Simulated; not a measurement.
# Cr2O2Br2, B3LYP: a self-consistent calculation at fixed positions

Program: an electronic-structure code (development build), plane waves with its own PAW datasets. The cell is strained, with displaced atoms. It was generated, and needn't be a real material.

## Input

Lengths are in Å, energies in eV and positions fractional. Keys for the starting density, mixing and convergence are left out.

```yaml
crystal:
  lattice:
    - [3.884388, 0.040628, -0.038278]
    - [0.033992, 3.202363, 0.029027]
    - [-0.082838, 0.075081, 8.213112]
  atoms:
    - { symbol: Cr, position: [0.242976, 0.232717, 0.091061], spin: 3.0 }
    - { symbol: Cr, position: [0.728904, 0.754712, 0.902503], spin: -3.0 }
    - { symbol: O, position: [0.233845, 0.758582, 0.968496] }
    - { symbol: O, position: [0.74446, 0.222954, 0.038735] }
    - { symbol: Br, position: [0.267444, 0.733493, 0.321344] }
    - { symbol: Br, position: [0.756028, 0.220948, 0.689811] }
kpoints:
  mp_grid: { grid: [3, 3, 1], shift: [0, 0, 0] }
magnetization:
  spin_polarized: true
scf:
  occupations: { method: fermi_dirac, width: 0.0817 }
hamiltonian:
  pseudopotentials: { kind: paw }
  xc: b3lyp
basis:
  ecutwfc: 420
```

## Result

The hybrid ran on the mesh above. Its free energy and density were then corrected to a 5×6×3 mesh, by adding the change that a BLYP run showed between the two meshes.

- Free energy: -13497.5946 eV per cell, -2249.5991 eV per atom (its zero depends on the PAW datasets)
- Valence electrons: 54
- k-points at the start of the run: 5
- Spin: collinear
- Total spin moment of the cell: about 0.0 μB

Electrons near each atom are the smooth valence density's integral over a sphere (radii in Å: Cr 1.40, O 0.95, Br 1.40). The spheres may overlap, only waves up to 11 Å⁻¹ are summed, and the values aren't ionic charges. The spin moments are the program's own, from other spheres that don't overlap.

| Atom | Electrons | Spin moment, μB |
|---|---|---|
| Cr 1 | 14.12 | 2.29 |
| Cr 2 | 14.02 | -2.33 |
| O 3 | 5.88 | 0.03 |
| O 4 | 5.86 | -0.01 |
| Br 5 | 6.20 | -0.01 |
| Br 6 | 6.28 | 0.00 |

Long-wave Fourier components of the smooth valence density, as its integral over the cell times exp(-iG·r), in electrons:

| h k l | d, Å | Re | Im |
|---|---|---|---|
| 0 0 1 | 8.211 | 27.9 | 0.32 |
| 0 0 2 | 4.105 | 11.5 | 0.37 |
| 1 0 0 | 3.883 | -0.89 | -0.02 |
| 1 0 -1 | 3.538 | 15.6 | 0.31 |
| 1 0 1 | 3.483 | -16.0 | -0.46 |
| 0 1 0 | 3.201 | 2.67 | 0.15 |
| 0 1 1 | 3.002 | -5.02 | -0.02 |
| 0 1 -1 | 2.964 | 9.03 | -0.50 |
| 1 0 -2 | 2.850 | 9.31 | 0.36 |
| 1 0 2 | 2.793 | -9.02 | -2.58 |
| 0 0 3 | 2.737 | 7.57 | -1.15 |
| 0 1 2 | 2.548 | -20.5 | -1.44 |
| 0 1 -2 | 2.502 | 22.3 | 0.98 |
| 1 1 0 | 2.497 | -4.63 | -0.81 |

This state isn't known to be the ground state. A hybrid can settle in a wrong state on a partly filled d or f shell, so these values are doubtful.
